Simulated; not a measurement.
# Si8Li4Ca4, r2SCAN: a self-consistent calculation at fixed positions

Program: an electronic-structure code (development build), plane waves with its own PAW datasets. The cell is strained, with displaced atoms. It was generated, and needn't be a real material.

## Input

Lengths are in Å, energies in eV and positions fractional. Keys for the starting density, mixing and convergence are left out.

```yaml
crystal:
  lattice:
    - [7.993036, 0.08979, 0.084925]
    - [0.042757, 3.868881, 0.033908]
    - [0.113766, 0.095388, 10.329181]
  atoms:
    - { symbol: Si, position: [0.232302, 0.244901, 0.428833] }
    - { symbol: Si, position: [0.271133, 0.755596, 0.935593] }
    - { symbol: Si, position: [0.733587, 0.257105, 0.066479] }
    - { symbol: Si, position: [0.772763, 0.749258, 0.569324] }
    - { symbol: Li, position: [0.998915, 0.251266, 0.614963] }
    - { symbol: Li, position: [0.497844, 0.751972, 0.108919] }
    - { symbol: Li, position: [0.496515, 0.246004, 0.882537] }
    - { symbol: Li, position: [0.005208, 0.744233, 0.382142] }
    - { symbol: Si, position: [0.665973, 0.265152, 0.670754] }
    - { symbol: Si, position: [0.834956, 0.750135, 0.17873] }
    - { symbol: Si, position: [0.162045, 0.259908, 0.830383] }
    - { symbol: Si, position: [0.3429, 0.762389, 0.326389] }
    - { symbol: Ca, position: [0.139738, 0.254178, 0.128844] }
    - { symbol: Ca, position: [0.367648, 0.750195, 0.635846] }
    - { symbol: Ca, position: [0.63679, 0.250737, 0.359159] }
    - { symbol: Ca, position: [0.864702, 0.747852, 0.86517] }
kpoints:
  mp_grid: { grid: [3, 5, 2], shift: [0.0, 0.0, 0.5] }
magnetization:
  spin_polarized: false
scf:
  occupations: { method: fermi_dirac }
  lower_state_search: "off"
hamiltonian:
  pseudopotentials: { kind: paw }
  xc: r2scan
basis:
  ecutwfc: 500
```

## Result

- Free energy: -13226.7190 eV per cell, -826.6699 eV per atom (its zero depends on the PAW datasets)
- Energy extrapolated to zero smearing: -13226.6480 eV per cell
- Valence electrons: 84
- k-points at the start of the run: 15
- Spin: not polarised

Electrons near each atom are the smooth valence density's integral over a sphere (radii in Å: Si 1.40, Li 1.40, Ca 1.40). The spheres may overlap, only waves up to 11 Å⁻¹ are summed, and the values aren't ionic charges.

| Atom | Electrons |
|---|---|
| Si 1 | 3.40 |
| Si 2 | 3.41 |
| Si 3 | 3.37 |
| Si 4 | 3.42 |
| Li 5 | 2.81 |
| Li 6 | 2.83 |
| Li 7 | 2.82 |
| Li 8 | 2.83 |
| Si 9 | 3.43 |
| Si 10 | 3.36 |
| Si 11 | 3.38 |
| Si 12 | 3.41 |
| Ca 13 | 8.46 |
| Ca 14 | 8.43 |
| Ca 15 | 8.45 |
| Ca 16 | 8.45 |

Long-wave Fourier components of the smooth valence density, as the integral over the cell of the density times exp(-iG·r), in electrons:

| h k l | d, Å | Re | Im |
|---|---|---|---|
| 0 0 1 | 10.326 | 0.66 | -0.09 |
| 1 0 0 | 7.990 | -0.26 | -0.04 |
| 1 0 1 | 6.386 | 8.58 | -0.20 |
| 1 0 -1 | 6.255 | 8.42 | -0.73 |
| 0 0 2 | 5.163 | -1.74 | 0.03 |
| 1 0 2 | 4.379 | -7.85 | -0.72 |
| 1 0 -2 | 4.295 | 9.20 | -1.19 |
| 2 0 0 | 3.995 | -6.35 | 0.44 |
| 0 1 0 | 3.868 | -0.46 | 0.00 |
| 2 0 1 | 3.753 | -15.3 | 0.34 |
| 2 0 -1 | 3.700 | 14.5 | -0.82 |
| 0 1 1 | 3.643 | -10.5 | -0.51 |
| 0 1 -1 | 3.601 | 10.1 | -0.09 |
| 1 1 0 | 3.512 | -0.47 | -0.42 |

This state isn't known to be the ground state.
